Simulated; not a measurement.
# Pr2Co2SiC, PBE: a self-consistent calculation at fixed positions

Program: an electronic-structure code (development build), plane waves with its own PAW datasets. The cell is a slab in vacuum. It was generated, and needn't be a real material.

## Input

Lengths are in Å, energies in eV and positions fractional. Keys for the starting density, mixing and convergence are left out.

```yaml
crystal:
  lattice:
    - [8.925485, 0.0, 0.0]
    - [0.166562, 4.017187, 0.0]
    - [0.0, 0.0, 13.950982]
  atoms:
    - { symbol: Pr, position: [0.927868, 0.900307, 0.174427] }
    - { symbol: Pr, position: [0.291918, 0.869917, 0.175463] }
    - { symbol: Co, position: [0.597197, 0.892066, 0.078469] }
    - { symbol: Co, position: [0.101428, 0.352748, 0.038153] }
    - { symbol: Si, position: [0.595879, 0.365727, 0.182651] }
    - { symbol: C, position: [0.109532, 0.401768, 0.168235] }
kpoints:
  mp_grid: { grid: [2, 5, 1], shift: [0.5, 0.5, 0.0] }
magnetization:
  spin_polarized: false
scf:
  occupations: { method: fermi_dirac }
  lower_state_search: "off"
hamiltonian:
  pseudopotentials: { kind: paw }
  xc: pbe
basis:
  ecutwfc: 420
```

## Result

- Free energy: -25001.1252 eV per cell, -4166.8542 eV per atom (its zero depends on the PAW datasets)
- Energy extrapolated to zero smearing: -25000.6005 eV per cell
- Valence electrons: 68
- k-points at the start of the run: 5
- Spin: not polarised

Electrons near each atom are the smooth valence density's integral over a sphere (radii in Å: Pr 1.40, Co 1.39, Si 1.40, C 1.06). The spheres may overlap, only waves up to 11 Å⁻¹ are summed, and the values aren't ionic charges.

| Atom | Electrons |
|---|---|
| Pr 1 | 10.41 |
| Pr 2 | 10.41 |
| Co 3 | 16.24 |
| Co 4 | 16.51 |
| Si 5 | 3.01 |
| C 6 | 3.70 |

Long-wave Fourier components of the smooth valence density, as its integral over the cell times exp(-iG·r), in electrons:

| h k l | d, Å | Re | Im |
|---|---|---|---|
| 0 0 1 | 13.951 | 45.8 | -40.8 |
| 1 0 0 | 8.918 | 7.07 | -6.83 |
| 1 0 1 | 7.514 | 1.05 | -7.28 |
| 1 0 -1 | 7.514 | 7.99 | -1.13 |
| 0 0 2 | 6.976 | 6.26 | -44.0 |
| 1 0 2 | 5.494 | -1.23 | -1.08 |
| 1 0 -2 | 5.494 | 2.40 | 0.94 |
| 0 0 3 | 4.650 | -10.8 | -21.2 |
| 2 0 0 | 4.459 | 8.73 | -22.4 |
| 2 0 1 | 4.247 | 2.91 | -25.7 |
| 2 0 -1 | 4.247 | 13.5 | -20.0 |
| 1 0 3 | 4.123 | 4.66 | 3.71 |
| 1 0 -3 | 4.123 | -1.31 | -4.85 |
| 0 1 0 | 4.017 | 10.1 | 4.35 |

This state isn't known to be the ground state.
